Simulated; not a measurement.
# Gd3Al7Ag2, r2SCAN: a self-consistent calculation at fixed positions

Program: an electronic-structure code (development build), plane waves with its own PAW datasets. The cell is strained, with displaced atoms. It was generated, and needn't be a real material.

## Input

Lengths are in Å, energies in eV and positions fractional. Keys for the starting density, mixing and convergence are left out.

```yaml
crystal:
  lattice:
    - [2.672502, 4.800691, 0.113732]
    - [-2.970986, 4.973021, 0.110454]
    - [0.104673, -3.053431, 8.877714]
  atoms:
    - { symbol: Gd, position: [0.027232, 0.958015, 0.003043] }
    - { symbol: Gd, position: [0.117811, 0.148778, 0.412494] }
    - { symbol: Gd, position: [0.84418, 0.882292, 0.587746] }
    - { symbol: Al, position: [0.546393, 0.117853, 0.238537] }
    - { symbol: Al, position: [0.613258, 0.592289, 0.259352] }
    - { symbol: Al, position: [0.05779, 0.605479, 0.258453] }
    - { symbol: Al, position: [0.435381, 0.894116, 0.743423] }
    - { symbol: Al, position: [0.951824, 0.449641, 0.747361] }
    - { symbol: Al, position: [0.396694, 0.440323, 0.767712] }
    - { symbol: Al, position: [0.490125, 0.539307, 0.529525] }
    - { symbol: Ag, position: [0.292024, 0.317494, 0.987828] }
    - { symbol: Ag, position: [0.684039, 0.694841, 0.99918] }
kpoints:
  mp_grid: { grid: [4, 4, 2], shift: [0.5, 0.0, 0.0] }
magnetization:
  spin_polarized: false
scf:
  occupations: { method: fermi_dirac }
  lower_state_search: standard
hamiltonian:
  pseudopotentials: { kind: paw }
  xc: r2scan
basis:
  ecutwfc: 500
```

## Result

- Free energy: -47009.3988 eV per cell, -3917.4499 eV per atom (its zero depends on the PAW datasets)
- Energy extrapolated to zero smearing: -47009.1840 eV per cell
- Valence electrons: 113
- k-points at the start of the run: 16
- Spin: not polarised

Electrons near each atom are the smooth valence density's integral over a sphere (radii in Å: Gd 1.40, Al 1.40, Ag 1.40). The spheres may overlap, only waves up to 11 Å⁻¹ are summed, and the values aren't ionic charges.

| Atom | Electrons |
|---|---|
| Gd 1 | 15.80 |
| Gd 2 | 15.88 |
| Gd 3 | 15.90 |
| Al 4 | 2.07 |
| Al 5 | 2.07 |
| Al 6 | 2.11 |
| Al 7 | 2.22 |
| Al 8 | 2.27 |
| Al 9 | 2.20 |
| Al 10 | 2.14 |
| Ag 11 | 18.25 |
| Ag 12 | 18.24 |

Long-wave Fourier components of the smooth valence density, as its integral over the cell times exp(-iG·r), in electrons:

| h k l | d, Å | Re | Im |
|---|---|---|---|
| 0 0 1 | 8.945 | 21.8 | 1.64 |
| 0 1 0 | 4.947 | 15.7 | 3.54 |
| 1 1 -1 | 4.759 | 4.81 | 2.48 |
| 1 0 0 | 4.703 | 17.4 | -1.29 |
| 0 1 -1 | 4.665 | -3.79 | 5.40 |
| 1 1 0 | 4.652 | -14.3 | 0.29 |
| 0 0 2 | 4.473 | 49.7 | 1.72 |
| 1 0 -1 | 4.447 | -3.02 | -2.74 |
| 0 1 1 | 4.057 | -20.7 | 4.52 |
| 1 0 1 | 3.926 | -17.9 | -6.55 |
| 1 1 -2 | 3.861 | -28.8 | 1.82 |
| 1 1 1 | 3.694 | -19.5 | -0.44 |
| 0 1 -2 | 3.627 | -8.60 | 5.94 |
| 1 0 -2 | 3.516 | -7.96 | -2.93 |

This state isn't known to be the ground state.
